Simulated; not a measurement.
# Os4Th2, PBEsol: a self-consistent calculation at fixed positions

Program: an electronic-structure code (development build), plane waves with its own PAW datasets. The cell is strained, with displaced atoms. It was generated, and needn't be a real material.

## Input

Lengths are in Å, energies in eV and positions fractional. Keys for the starting density, mixing and convergence are left out.

```yaml
crystal:
  lattice:
    - [0.049188, 3.843039, 3.827796]
    - [3.885053, 0.064702, 3.812281]
    - [3.876988, 3.81946, 0.072767]
  atoms:
    - { symbol: Os, position: [0.632586, 0.623813, 0.644902], spin: 2, spin_axis: [-0.84286, 0.35475, -0.40465] }
    - { symbol: Os, position: [0.105381, 0.642302, 0.62276], spin: 2, spin_axis: [0.68972, -0.72007, 0.07611] }
    - { symbol: Os, position: [0.619635, 0.614039, 0.133034], spin: 2, spin_axis: [0.23884, -0.71644, 0.65549] }
    - { symbol: Os, position: [0.617548, 0.125604, 0.629729], spin: 2, spin_axis: [0.10729, 0.37777, -0.91966] }
    - { symbol: Th, position: [0.025735, 0.989006, 0.993126] }
    - { symbol: Th, position: [0.255113, 0.254151, 0.250883] }
kpoints:
  mp_grid: { grid: [4, 4, 4], shift: [0.0, 0.5, 0.0] }
magnetization:
  noncollinear: true
  spin_orbit: false
scf:
  occupations: { method: fermi_dirac }
hamiltonian:
  pseudopotentials: { kind: paw }
  xc: pbesol
basis:
  ecutwfc: 420
```

## Result

- Free energy: -71117.5562 eV per cell, -11852.9260 eV per atom (its zero depends on the PAW datasets)
- Energy extrapolated to zero smearing: -71117.4723 eV per cell
- Valence electrons: 88
- k-points at the start of the run: 64
- Spin: spinor wavefunctions, with every site's spin moment under 0.01 μB

Electrons near each atom are the smooth valence density's integral over a sphere (radii in Å: Os 1.40, Th 1.40). The spheres may overlap, only waves up to 11 Å⁻¹ are summed, and the values aren't ionic charges.

| Atom | Electrons |
|---|---|
| Os 1 | 15.10 |
| Os 2 | 15.09 |
| Os 3 | 15.08 |
| Os 4 | 15.08 |
| Th 5 | 8.79 |
| Th 6 | 8.76 |

Long-wave Fourier components of the smooth valence density, as its integral over the cell times exp(-iG·r), in electrons:

| h k l | d, Å | Re | Im |
|---|---|---|---|
| 1 1 1 | 4.474 | -7.72 | -13.0 |
| 1 0 0 | 4.399 | -9.88 | 9.97 |
| 0 1 0 | 4.374 | -10.1 | 10.9 |
| 0 0 1 | 4.361 | -9.48 | 11.3 |
| 0 1 1 | 3.856 | -2.25 | 0.98 |
| 1 0 1 | 3.798 | -3.11 | -0.42 |
| 1 1 0 | 3.783 | 0.04 | -0.14 |
| 1 2 1 | 2.720 | 5.99 | 1.35 |
| 1 1 2 | 2.720 | 6.31 | 2.35 |
| 2 1 1 | 2.712 | 6.07 | 0.74 |
| 1 -1 0 | 2.692 | 5.96 | -3.73 |
| 1 0 -1 | 2.680 | 5.71 | -1.03 |
| 0 1 -1 | 2.650 | 5.49 | -1.07 |
| 1 2 2 | 2.339 | 10.2 | -11.8 |

This state isn't known to be the ground state.
